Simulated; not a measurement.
# CaMg2As2, PBE: a self-consistent calculation at fixed positions

Program: an electronic-structure code (development build), plane waves with its own PAW datasets. The cell is strained, with displaced atoms. It was generated, and needn't be a real material.

## Input

Lengths are in Å, energies in eV and positions fractional. Keys for the starting density, mixing and convergence are left out.

```yaml
crystal:
  lattice:
    - [2.082811, 3.591022, 0.053074]
    - [-2.113552, 3.608771, -0.048565]
    - [0.166979, 0.004277, 7.022496]
  atoms:
    - { symbol: Ca, position: [0.003869, 0.045009, 0.001498] }
    - { symbol: Mg, position: [0.328913, 0.327064, 0.618037] }
    - { symbol: Mg, position: [0.610199, 0.680313, 0.36546] }
    - { symbol: As, position: [0.343878, 0.382696, 0.271277] }
    - { symbol: As, position: [0.698959, 0.642803, 0.763928] }
kpoints:
  mp_grid: { grid: [5, 5, 3], shift: [0.0, 0.5, 0.5] }
magnetization:
  spin_polarized: false
scf:
  occupations: { method: fermi_dirac, width: 0.09 }
  lower_state_search: "off"
hamiltonian:
  pseudopotentials: { kind: paw }
  xc: pbe
basis:
  ecutwfc: 420
```

## Result

- Free energy: -15380.0592 eV per cell, -3076.0118 eV per atom (its zero depends on the PAW datasets)
- Energy extrapolated to zero smearing: -15380.0592 eV per cell
- Valence electrons: 60
- k-points at the start of the run: 38
- Spin: not polarised

Electrons near each atom are the smooth valence density's integral over a sphere (radii in Å: Ca 1.40, Mg 1.40, As 1.40). The spheres may overlap, only waves up to 11 Å⁻¹ are summed, and the values aren't ionic charges.

| Atom | Electrons |
|---|---|
| Ca 1 | 8.49 |
| Mg 2 | 9.22 |
| Mg 3 | 9.38 |
| As 4 | 14.46 |
| As 5 | 14.30 |

Long-wave Fourier components of the smooth valence density, as the integral over the cell of the density times exp(-iG·r), in electrons:

| h k l | d, Å | Re | Im |
|---|---|---|---|
| 0 0 1 | 7.016 | -4.77 | -0.64 |
| 0 1 0 | 3.637 | -16.2 | -0.43 |
| 1 0 0 | 3.610 | -13.0 | -0.66 |
| 1 1 0 | 3.600 | -7.84 | -1.23 |
| 0 0 2 | 3.508 | -15.7 | 4.79 |
| 0 1 -1 | 3.284 | 17.1 | -0.79 |
| 1 0 1 | 3.266 | 1.74 | 7.98 |
| 1 1 1 | 3.205 | 19.4 | -9.46 |
| 1 1 -1 | 3.201 | -0.32 | 1.88 |
| 0 1 1 | 3.176 | 4.71 | 1.57 |
| 1 0 -1 | 3.156 | 23.4 | -0.79 |
| 0 1 -2 | 2.578 | 28.2 | -1.07 |
| 1 0 2 | 2.570 | 3.38 | -6.19 |
| 1 1 2 | 2.514 | 21.0 | -0.57 |

This state isn't known to be the ground state.
